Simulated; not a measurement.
# Cl8Pa2, r2SCAN with spin-orbit coupling: a self-consistent calculation at fixed positions

Program: an electronic-structure code (development build), plane waves with its own PAW datasets. The cell is strained, with displaced atoms. It was generated, and needn't be a real material.

## Input

Lengths are in Å, energies in eV and positions fractional. Keys for the starting density, mixing and convergence are left out.

```yaml
crystal:
  lattice:
    - [-4.164643, 4.155281, 3.722177]
    - [4.166476, -4.133758, 3.700128]
    - [4.15707, 4.126185, -3.698076]
  atoms:
    - { symbol: Cl, position: [0.323796, 0.76612, 0.557397] }
    - { symbol: Cl, position: [0.81368, 0.720604, 0.428349] }
    - { symbol: Cl, position: [0.697305, 0.771046, 0.9366] }
    - { symbol: Cl, position: [0.80774, 0.349228, 0.05339] }
    - { symbol: Cl, position: [0.576869, 0.159153, 0.384994] }
    - { symbol: Cl, position: [0.197467, 0.664767, 0.933347] }
    - { symbol: Cl, position: [0.238197, 0.153132, 0.022296] }
    - { symbol: Cl, position: [0.162057, 0.282276, 0.548475] }
    - { symbol: Pa, position: [0.087066, 0.861315, 0.25411] }
    - { symbol: Pa, position: [0.906475, 0.1707, 0.794075] }
kpoints:
  mp_grid: { grid: [3, 3, 3], shift: [0.0, 0.5, 0.0] }
magnetization:
  noncollinear: true
  spin_orbit: true
scf:
  occupations: { method: fermi_dirac }
hamiltonian:
  pseudopotentials: { kind: paw_fr }
  xc: r2scan
basis:
  ecutwfc: 500
```

## Result

- Free energy: -35939.4958 eV per cell, -3593.9496 eV per atom (its zero depends on the PAW datasets)
- Energy extrapolated to zero smearing: -35939.2716 eV per cell
- Valence electrons: 82
- k-points at the start of the run: 14
- Spin: spinor wavefunctions, with every site's spin moment under 0.01 μB

Electrons near each atom are the smooth valence density's integral over a sphere (radii in Å: Cl 1.28, Pa 1.40). The spheres may overlap, only waves up to 11 Å⁻¹ are summed, and the values aren't ionic charges.

| Atom | Electrons |
|---|---|
| Cl 1 | 6.25 |
| Cl 2 | 6.31 |
| Cl 3 | 6.27 |
| Cl 4 | 6.44 |
| Cl 5 | 6.25 |
| Cl 6 | 6.28 |
| Cl 7 | 6.35 |
| Cl 8 | 6.27 |
| Pa 9 | 9.61 |
| Pa 10 | 9.72 |

Long-wave Fourier components of the smooth valence density, as its integral over the cell times exp(-iG·r), in electrons:

| h k l | d, Å | Re | Im |
|---|---|---|---|
| 1 -1 0 | 5.876 | -1.96 | -0.64 |
| 0 0 1 | 5.865 | 3.53 | -1.07 |
| 1 0 0 | 5.543 | 15.4 | -2.15 |
| 0 1 0 | 5.541 | 9.44 | 1.24 |
| 1 0 -1 | 5.538 | 6.69 | 2.40 |
| 0 1 -1 | 5.511 | -8.83 | 0.65 |
| 1 -1 -1 | 4.162 | 19.9 | 1.47 |
| 1 -1 1 | 4.141 | -20.6 | 0.48 |
| 1 1 -1 | 3.711 | -3.48 | -6.14 |
| 2 -1 -1 | 3.329 | -5.35 | 0.63 |
| 0 1 1 | 3.327 | 2.58 | -4.42 |
| 2 -1 0 | 3.325 | 3.12 | 2.52 |
| 1 -2 0 | 3.324 | -2.40 | -3.85 |
| 1 0 1 | 3.322 | 3.92 | 3.50 |

A later search on this cell and these settings reached a state 43 meV per atom lower, so the state above isn't the ground state.
